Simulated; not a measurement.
# Ag4Ba2LaS6, r2SCAN: a self-consistent calculation at fixed positions

Program: an electronic-structure code (development build), plane waves with its own PAW datasets. The cell is a crystal's, with a point defect. It was generated, and needn't be a real material.

## Input

Lengths are in Å, energies in eV and positions fractional. Keys for the starting density, mixing and convergence are left out.

```yaml
crystal:
  lattice:
    - [-0.000163, 4.115338, 0.003984]
    - [6.763028, -2.057937, 0.007312]
    - [0.899384, -0.010561, -10.886971]
  atoms:
    - { symbol: Ag, position: [0.018889, 0.035508, 0.74262] }
    - { symbol: Ag, position: [0.020024, 0.019558, 0.001132] }
    - { symbol: Ba, position: [0.246749, 0.502651, 0.294512] }
    - { symbol: Ba, position: [0.750569, 0.482546, 0.705196] }
    - { symbol: La, position: [0.534336, 0.013538, 0.497535] }
    - { symbol: S, position: [0.157404, 0.318582, 0.8978] }
    - { symbol: S, position: [0.840635, 0.690811, 0.088518] }
    - { symbol: S, position: [0.114711, 0.283165, 0.556349] }
    - { symbol: S, position: [0.835478, 0.709807, 0.459458] }
    - { symbol: Ag, position: [0.379474, 0.698939, 0.951079] }
    - { symbol: Ag, position: [0.638808, 0.30252, 0.040095] }
    - { symbol: S, position: [0.439879, 0.805576, 0.738984] }
    - { symbol: S, position: [0.557092, 0.167534, 0.246621] }
kpoints:
  mp_grid: { grid: [5, 3, 2], shift: [0.5, 0.5, 0.5] }
magnetization:
  spin_polarized: false
scf:
  occupations: { method: fermi_dirac, width: 0.0121 }
  lower_state_search: "off"
hamiltonian:
  pseudopotentials: { kind: paw }
  xc: r2scan
basis:
  ecutwfc: 500
```

## Result

- Free energy: -54059.4703 eV per cell, -4158.4208 eV per atom (its zero depends on the PAW datasets)
- Energy extrapolated to zero smearing: -54059.4679 eV per cell
- Valence electrons: 143
- k-points at the start of the run: 15
- Spin: not polarised

Electrons near each atom are the smooth valence density's integral over a sphere (radii in Å: Ag 1.40, Ba 1.40, La 1.40, S 1.32). The spheres may overlap, only waves up to 11 Å⁻¹ are summed, and the values aren't ionic charges.

| Atom | Electrons |
|---|---|
| Ag 1 | 18.13 |
| Ag 2 | 18.28 |
| Ba 3 | 7.37 |
| Ba 4 | 7.44 |
| La 5 | 8.19 |
| S 6 | 5.54 |
| S 7 | 5.42 |
| S 8 | 5.50 |
| S 9 | 5.39 |
| Ag 10 | 18.15 |
| Ag 11 | 18.15 |
| S 12 | 5.49 |
| S 13 | 5.35 |

Long-wave Fourier components of the smooth valence density, as its integral over the cell times exp(-iG·r), in electrons:

| h k l | d, Å | Re | Im |
|---|---|---|---|
| 0 0 1 | 10.888 | 35.9 | 19.8 |
| 0 1 0 | 6.741 | 14.1 | -6.85 |
| 0 1 1 | 5.951 | -4.66 | 13.4 |
| 0 1 -1 | 5.534 | 5.81 | -16.1 |
| 0 0 2 | 5.444 | 25.8 | -1.36 |
| 0 1 2 | 4.414 | -11.6 | -0.82 |
| 0 1 -2 | 4.077 | 14.3 | 3.72 |
| 1 0 0 | 3.936 | 5.48 | -0.32 |
| 1 -1 0 | 3.936 | 12.5 | 4.14 |
| 1 -1 -1 | 3.732 | 15.0 | -15.4 |
| 1 0 1 | 3.728 | 4.79 | 11.8 |
| 1 0 -1 | 3.676 | -7.05 | -16.0 |
| 1 -1 1 | 3.672 | -4.06 | 13.1 |
| 0 0 3 | 3.629 | 31.3 | -12.3 |

This state isn't known to be the ground state.
